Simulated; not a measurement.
# Er2S4Rb2, PBE +U: a self-consistent calculation at fixed positions

Program: an electronic-structure code (development build), plane waves with its own PAW datasets. The cell is strained, with displaced atoms. It was generated, and needn't be a real material.

## Input

Lengths are in Å, energies in eV and positions fractional. Keys for the starting density, mixing and convergence are left out.

```yaml
crystal:
  lattice:
    - [6.179341, 3.562544, -0.028624]
    - [-2.006109, 3.469582, 0.001186]
    - [2.031642, 1.173858, 7.476219]
  atoms:
    - { symbol: Er, position: [0.994313, 0.484801, 0.499584] }
    - { symbol: Er, position: [0.504198, 0.001597, 0.500707] }
    - { symbol: S, position: [0.271338, 0.497749, 0.700116] }
    - { symbol: S, position: [0.770917, 0.006537, 0.691921] }
    - { symbol: S, position: [0.232265, 0.003466, 0.308663] }
    - { symbol: S, position: [0.71997, 0.504681, 0.306966] }
    - { symbol: Rb, position: [0.993796, 0.97835, 0.002531] }
    - { symbol: Rb, position: [0.49731, 0.50056, 0.992574] }
kpoints:
  mp_grid: { grid: [3, 5, 3], shift: [0.0, 0.0, 0.0] }
magnetization:
  spin_polarized: true
scf:
  occupations: { method: gaussian, width: 0.1052 }
hamiltonian:
  pseudopotentials: { kind: paw }
  xc: pbe
  hubbard:
    projectors: all-electron-ortho-atomic
    sites: [{ species: Er, l: f, u_eff: 2.46 }]
basis:
  ecutwfc: 420
```

## Result

- Free energy: -34330.8273 eV per cell, -4291.3534 eV per atom (its zero depends on the PAW datasets)
- Energy extrapolated to zero smearing: -34330.8273 eV per cell
- Valence electrons: 86
- k-points at the start of the run: 23
- Spin: collinear
- Total spin moment of the cell: about 0.0 μB

Electrons near each atom are the smooth valence density's integral over a sphere (radii in Å: Er 1.40, S 1.32, Rb 1.40). The spheres may overlap, only waves up to 11 Å⁻¹ are summed, and the values aren't ionic charges. The spin moments are the program's own, from other spheres that don't overlap.

| Atom | Electrons | Spin moment, μB |
|---|---|---|
| Er 1 | 19.77 | -2.90 |
| Er 2 | 19.80 | 2.90 |
| S 3 | 5.37 | 0.01 |
| S 4 | 5.41 | -0.01 |
| S 5 | 5.38 | -0.01 |
| S 6 | 5.41 | 0.01 |
| Rb 7 | 7.49 | 0.00 |
| Rb 8 | 7.49 | 0.00 |

Long-wave Fourier components of the smooth valence density, as its integral over the cell times exp(-iG·r), in electrons:

| h k l | d, Å | Re | Im |
|---|---|---|---|
| 0 0 1 | 7.486 | -32.3 | 0.36 |
| 1 0 0 | 6.814 | -0.44 | 1.30 |
| 1 0 1 | 5.998 | 0.18 | -1.45 |
| 1 0 -1 | 4.429 | 0.04 | -0.89 |
| 0 1 0 | 4.008 | 0.03 | -1.19 |
| 1 0 2 | 3.787 | 0.68 | 0.72 |
| 0 0 2 | 3.743 | 31.8 | 0.54 |
| 0 1 1 | 3.534 | -0.11 | 2.18 |
| 0 1 -1 | 3.532 | -0.54 | 2.68 |
| 2 0 1 | 3.518 | -20.4 | 0.43 |
| 1 -1 0 | 3.457 | -19.3 | 0.88 |
| 1 1 0 | 3.453 | -19.4 | -0.57 |
| 2 0 0 | 3.407 | 28.0 | 0.62 |
| 1 -1 1 | 3.334 | 27.5 | -1.62 |

This state isn't known to be the ground state. An open f shell has many self-consistent states, and a run often ends in a higher one.
